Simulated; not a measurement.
# GdPbAu, r2SCAN: a self-consistent calculation at fixed positions

Program: an electronic-structure code (development build), plane waves with its own PAW datasets. The cell is strained, with displaced atoms. It was generated, and needn't be a real material.

## Input

Lengths are in Å, energies in eV and positions fractional. Keys for the starting density, mixing and convergence are left out.

```yaml
crystal:
  lattice:
    - [0.072422, 3.394172, 3.347337]
    - [3.458064, 0.013577, 3.406183]
    - [3.433628, 3.428581, 0.038014]
  atoms:
    - { symbol: Gd, position: [0.510931, 0.504317, 0.488044] }
    - { symbol: Pb, position: [0.982147, 0.046913, 0.999452] }
    - { symbol: Au, position: [0.292419, 0.239138, 0.233212] }
kpoints:
  mp_grid: { grid: [5, 5, 5], shift: [0.5, 0.5, 0.0] }
magnetization:
  spin_polarized: true
scf:
  occupations: { method: fermi_dirac }
hamiltonian:
  pseudopotentials: { kind: paw }
  xc: r2scan
basis:
  ecutwfc: 500
```

## Result

- Free energy: -34432.6722 eV per cell, -11477.5574 eV per atom (its zero depends on the PAW datasets)
- Energy extrapolated to zero smearing: -34432.6682 eV per cell
- Valence electrons: 51
- k-points at the start of the run: 63
- Spin: collinear
- Total spin moment of the cell: about 7.0 μB

Electrons near each atom are the smooth valence density's integral over a sphere (radii in Å: Gd 1.40, Pb 1.40, Au 1.40). The spheres may overlap, only waves up to 11 Å⁻¹ are summed, and the values aren't ionic charges. The spin moments are the program's own, from other spheres that don't overlap.

| Atom | Electrons | Spin moment, μB |
|---|---|---|
| Gd 1 | 15.69 | 7.03 |
| Pb 2 | 12.20 | -0.03 |
| Au 3 | 18.07 | -0.04 |

Long-wave Fourier components of the smooth valence density, as its integral over the cell times exp(-iG·r), in electrons:

| h k l | d, Å | Re | Im |
|---|---|---|---|
| 1 1 1 | 3.962 | -1.89 | 12.8 |
| 0 1 0 | 3.942 | -2.52 | -16.7 |
| 0 0 1 | 3.903 | -1.54 | -15.0 |
| 1 0 0 | 3.851 | -6.78 | -11.7 |
| 0 1 1 | 3.408 | 6.78 | -4.11 |
| 1 0 1 | 3.404 | 7.06 | 3.11 |
| 1 1 0 | 3.357 | 6.90 | -0.07 |
| 1 2 1 | 2.427 | 22.8 | -3.24 |
| 1 1 2 | 2.426 | 23.3 | -0.42 |
| 0 1 -1 | 2.398 | 22.8 | -2.85 |
| 1 -1 0 | 2.392 | 22.1 | -1.13 |
| 2 1 1 | 2.382 | 22.3 | -4.32 |
| 1 0 -1 | 2.358 | 21.9 | -3.85 |
| 1 2 2 | 2.076 | -2.24 | -9.57 |

This state isn't known to be the ground state.
